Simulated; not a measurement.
# C4O4, PBE: a self-consistent calculation at fixed positions

Program: an electronic-structure code (development build), plane waves with its own PAW datasets. The cell is strained, with displaced atoms. It was generated, and needn't be a real material.

## Input

Lengths are in Å, energies in eV and positions fractional. Keys for the starting density, mixing and convergence are left out.

```yaml
crystal:
  lattice:
    - [5.7919405, 0.00590166, 0.08612314]
    - [0.00590166, 5.81664659, 0.02825632]
    - [0.08612314, 0.02825632, 5.74833125]
  atoms:
    - { symbol: C, position: [0.96523862, 0.93218771, 0.95831933] }
    - { symbol: C, position: [0.53904107, 0.04554253, 0.47685653] }
    - { symbol: C, position: [0.47267082, 0.54836427, 0.0580896] }
    - { symbol: C, position: [0.01938665, 0.44629814, 0.54483542] }
    - { symbol: O, position: [0.05880166, 0.08550579, 0.04751448] }
    - { symbol: O, position: [0.44330539, 0.92218321, 0.57641239] }
    - { symbol: O, position: [0.54102045, 0.42189604, 0.91542903] }
    - { symbol: O, position: [0.9421119, 0.56412112, 0.42286871] }
kpoints:
  mp_grid: { grid: [3, 3, 3], shift: [0.5, 0.5, 0.0] }
magnetization:
  spin_polarized: false
scf:
  occupations: { method: fermi_dirac }
  lower_state_search: "off"
hamiltonian:
  pseudopotentials: { kind: paw }
  xc: pbe
basis:
  ecutwfc: 420
```

## Result

- Free energy: -3265.8272 eV per cell, -408.2284 eV per atom (its zero depends on the PAW datasets)
- Energy extrapolated to zero smearing: -3265.8272 eV per cell
- Valence electrons: 40
- k-points at the start of the run: 14
- Spin: not polarised

Electrons near each atom are the smooth valence density's integral over a sphere (radii in Å: C 1.06, O 0.95). The spheres may overlap, only waves up to 11 Å⁻¹ are summed, and the values aren't ionic charges.

| Atom | Electrons |
|---|---|
| C 1 | 4.49 |
| C 2 | 5.16 |
| C 3 | 4.53 |
| C 4 | 5.03 |
| O 5 | 5.90 |
| O 6 | 6.14 |
| O 7 | 5.92 |
| O 8 | 6.09 |

Long-wave Fourier components of the smooth valence density, as its integral over the cell times exp(-iG·r), in electrons:

| h k l | d, Å | Re | Im |
|---|---|---|---|
| 0 1 0 | 5.816 | -0.45 | -0.39 |
| 1 0 0 | 5.790 | -0.16 | 0.03 |
| 0 0 1 | 5.746 | 0.04 | 1.25 |
| 1 0 1 | 4.141 | 0.79 | -6.02 |
| 0 1 1 | 4.108 | 0.75 | -3.45 |
| 1 1 0 | 4.107 | -0.57 | -4.13 |
| 1 -1 0 | 4.100 | -0.11 | -3.44 |
| 0 1 -1 | 4.068 | -0.16 | -5.69 |
| 1 0 -1 | 4.019 | 0.07 | 4.25 |
| 1 1 1 | 3.387 | 21.7 | 2.01 |
| 1 -1 1 | 3.360 | 23.2 | -0.60 |
| 1 -1 -1 | 3.315 | 22.5 | 0.39 |
| 1 1 -1 | 3.298 | 21.4 | -0.61 |
| 0 2 0 | 2.908 | 15.8 | 0.76 |

This state isn't known to be the ground state.
